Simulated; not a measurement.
# Tb2O4, PBE +U: a self-consistent calculation at fixed positions

Program: an electronic-structure code (development build), plane waves with its own PAW datasets. The cell is a known structure type with other elements put in, at an estimated volume. It was generated, and needn't be a real material.

## Input

Lengths are in Å, energies in eV and positions fractional. Keys for the starting density, mixing and convergence are left out.

```yaml
crystal:
  lattice:
    - [2.61287598, 2.61287598, 0.0]
    - [-2.61287598, 2.61287598, 0.0]
    - [0.0, 0.0, 5.22575195]
  atoms:
    - { symbol: Tb, position: [0.0, 0.0, 0.0], spin: 7.0 }
    - { symbol: Tb, position: [0.5, 0.5, 0.5], spin: -7.0 }
    - { symbol: O, position: [0.5, 0.0, 0.25] }
    - { symbol: O, position: [0.0, 0.5, 0.75] }
    - { symbol: O, position: [0.5, 0.0, 0.75] }
    - { symbol: O, position: [0.0, 0.5, 0.25] }
kpoints:
  mp_grid: { grid: [5, 5, 4], shift: [0.5, 0.5, 0.5] }
magnetization:
  spin_polarized: true
scf:
  occupations: { method: fermi_dirac }
hamiltonian:
  pseudopotentials: { kind: paw }
  xc: pbe
  hubbard:
    projectors: all-electron-ortho-atomic
    sites: [{ species: Tb, l: f, u_eff: 3.52 }]
basis:
  ecutwfc: 420
```

## Result

- Free energy: -22163.2027 eV per cell, -3693.8671 eV per atom (its zero depends on the PAW datasets)
- Energy extrapolated to zero smearing: -22163.1900 eV per cell
- Valence electrons: 62
- k-points at the start of the run: 12
- Spin: collinear
- Total spin moment of the cell: about 0.0 μB

Electrons near each atom are the smooth valence density's integral over a sphere (radii in Å: Tb 1.40, O 0.95). The spheres may overlap, only waves up to 11 Å⁻¹ are summed, and the values aren't ionic charges. The spin moments are the program's own, from other spheres that don't overlap.

| Atom | Electrons | Spin moment, μB |
|---|---|---|
| Tb 1 | 16.92 | 6.36 |
| Tb 2 | 16.92 | -6.36 |
| O 3 | 5.73 | 0.00 |
| O 4 | 5.73 | 0.00 |
| O 5 | 5.73 | 0.00 |
| O 6 | 5.73 | 0.00 |

Long-wave Fourier components of the smooth valence density, as its integral over the cell times exp(-iG·r), in electrons:

| h k l | d, Å | Re | Im |
|---|---|---|---|
| 0 1 1 | 3.017 | 22.9 | 0.00 |
| 0 1 -1 | 3.017 | 22.9 | 0.00 |
| 1 0 1 | 3.017 | 22.9 | 0.00 |
| 1 0 -1 | 3.017 | 22.9 | 0.00 |
| 1 1 0 | 2.613 | 3.78 | 0.00 |
| 1 -1 0 | 2.613 | 3.78 | 0.00 |
| 0 0 2 | 2.613 | 3.77 | 0.00 |
| 0 2 0 | 1.848 | 24.0 | 0.00 |
| 2 0 0 | 1.848 | 24.0 | 0.00 |
| 1 1 2 | 1.848 | 24.1 | 0.00 |
| 1 1 -2 | 1.848 | 24.1 | 0.00 |
| 1 -1 2 | 1.848 | 24.1 | 0.00 |
| 1 -1 -2 | 1.848 | 24.1 | 0.00 |
| 1 2 1 | 1.576 | 9.93 | 0.00 |

This state isn't known to be the ground state. An open f shell has many self-consistent states, and a run often ends in a higher one.
